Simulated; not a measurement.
# Na4PbP2, PBEsol: a self-consistent calculation at fixed positions

Program: an electronic-structure code (development build), plane waves with its own PAW datasets. The cell is a known structure type with other elements put in, at an estimated volume. It was generated, and needn't be a real material.

## Input

Lengths are in Å, energies in eV and positions fractional. Keys for the starting density, mixing and convergence are left out.

```yaml
crystal:
  lattice:
    - [5.025388, 0.0, 0.0]
    - [-2.512694, 4.352118, 0.0]
    - [0.0, -2.901409, 8.511781]
  atoms:
    - { symbol: Na, position: [0.2075, 0.415, 0.6225] }
    - { symbol: Na, position: [0.7925, 0.585, 0.3775] }
    - { symbol: Pb, position: [0.0, 0.0, 0.0] }
    - { symbol: P, position: [0.0933, 0.1866, 0.2799] }
    - { symbol: P, position: [0.9067, 0.8134, 0.7201] }
    - { symbol: Na, position: [0.4019, 0.8038, 0.2057] }
    - { symbol: Na, position: [0.5981, 0.1962, 0.7943] }
kpoints:
  mp_grid: { grid: [4, 5, 2], shift: [0.0, 0.5, 0.0] }
magnetization:
  spin_polarized: false
scf:
  occupations: { method: methfessel_paxton, width: 0.0936 }
  lower_state_search: "off"
hamiltonian:
  pseudopotentials: { kind: paw }
  xc: pbesol
total_charge: -1
basis:
  ecutwfc: 420
```

## Result

- Free energy: -19133.8112 eV per cell, -2733.4016 eV per atom (its zero depends on the PAW datasets)
- Energy extrapolated to zero smearing: -19133.8104 eV per cell
- Valence electrons: 61
- k-points at the start of the run: 22
- Spin: not polarised

Electrons near each atom are the smooth valence density's integral over a sphere (radii in Å: Na 1.40, Pb 1.40, P 1.39). The spheres may overlap, only waves up to 11 Å⁻¹ are summed, and the values aren't ionic charges.

| Atom | Electrons |
|---|---|
| Na 1 | 8.32 |
| Na 2 | 8.32 |
| Pb 3 | 12.32 |
| P 4 | 4.53 |
| P 5 | 4.53 |
| Na 6 | 8.31 |
| Na 7 | 8.31 |

Long-wave Fourier components of the smooth valence density, as its integral over the cell times exp(-iG·r), in electrons:

| h k l | d, Å | Re | Im |
|---|---|---|---|
| 0 0 1 | 8.512 | 3.56 | 0.00 |
| 0 1 -1 | 4.290 | 7.02 | 0.00 |
| 1 0 0 | 4.290 | 7.02 | 0.00 |
| 1 -1 0 | 4.290 | 7.02 | 0.00 |
| 0 0 2 | 4.256 | -7.97 | 0.00 |
| 1 0 -1 | 4.119 | 4.24 | 0.00 |
| 1 -1 1 | 4.119 | 4.24 | 0.00 |
| 0 1 0 | 4.119 | 4.24 | 0.00 |
| 1 0 1 | 3.596 | 0.96 | 0.00 |
| 1 -1 -1 | 3.596 | 0.96 | 0.00 |
| 0 1 -2 | 3.596 | 0.95 | 0.00 |
| 1 0 -2 | 3.312 | 31.0 | 0.00 |
| 1 -1 2 | 3.312 | 31.0 | 0.00 |
| 0 1 1 | 3.312 | 31.0 | 0.00 |

This state isn't known to be the ground state.
